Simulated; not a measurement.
# Hf4S2, r2SCAN with spin-orbit coupling: a self-consistent calculation at fixed positions

Program: an electronic-structure code (development build), plane waves with its own PAW datasets. The cell is a known structure type with other elements put in, at an estimated volume. It was generated, and needn't be a real material.

## Input

Lengths are in Å, energies in eV and positions fractional. Keys for the starting density, mixing and convergence are left out.

```yaml
crystal:
  lattice:
    - [3.425417, 0.0, 0.0]
    - [0.0, 3.425417, 0.0]
    - [0.0, 0.0, 9.978874]
  atoms:
    - { symbol: Hf, position: [0.25, 0.25, 0.7553] }
    - { symbol: Hf, position: [0.75, 0.75, 0.2447] }
    - { symbol: S, position: [0.25, 0.25, 0.3665] }
    - { symbol: S, position: [0.75, 0.75, 0.6335] }
    - { symbol: Hf, position: [0.25, 0.25, 0.0776] }
    - { symbol: Hf, position: [0.75, 0.75, 0.9224] }
kpoints:
  mp_grid: { grid: [5, 5, 2], shift: [0.0, 0.0, 0.5] }
magnetization:
  noncollinear: true
  spin_orbit: true
scf:
  occupations: { method: fermi_dirac }
hamiltonian:
  pseudopotentials: { kind: paw_fr }
  xc: r2scan
basis:
  ecutwfc: 500
```

## Result

- Free energy: -64645.9765 eV per cell, -10774.3294 eV per atom (its zero depends on the PAW datasets)
- Energy extrapolated to zero smearing: -64645.8962 eV per cell
- Valence electrons: 116
- k-points at the start of the run: 6
- Spin: spinor wavefunctions, with every site's spin moment under 0.01 μB

Electrons near each atom are the smooth valence density's integral over a sphere (radii in Å: Hf 1.40, S 1.32). The spheres may overlap, only waves up to 11 Å⁻¹ are summed, and the values aren't ionic charges.

| Atom | Electrons |
|---|---|
| Hf 1 | 24.05 |
| Hf 2 | 24.05 |
| S 3 | 5.40 |
| S 4 | 5.40 |
| Hf 5 | 24.30 |
| Hf 6 | 24.30 |

Long-wave Fourier components of the smooth valence density, as its integral over the cell times exp(-iG·r), in electrons:

| h k l | d, Å | Re | Im |
|---|---|---|---|
| 0 0 1 | 9.979 | 38.3 | 0.00 |
| 0 0 2 | 4.989 | -20.0 | 0.00 |
| 0 0 3 | 3.326 | 4.99 | 0.00 |
| 0 1 1 | 3.240 | 14.9 | 0.00 |
| 0 1 -1 | 3.240 | -14.9 | 0.00 |
| 1 0 1 | 3.240 | 14.9 | 0.00 |
| 1 0 -1 | 3.240 | -14.9 | 0.00 |
| 0 1 2 | 2.824 | -20.5 | 0.00 |
| 0 1 -2 | 2.824 | 20.5 | 0.00 |
| 1 0 2 | 2.824 | -20.5 | 0.00 |
| 1 0 -2 | 2.824 | 20.5 | 0.00 |
| 0 0 4 | 2.495 | 15.0 | 0.00 |
| 1 1 0 | 2.422 | -62.1 | 0.00 |
| 1 -1 0 | 2.422 | 62.1 | 0.00 |

This state isn't known to be the ground state.
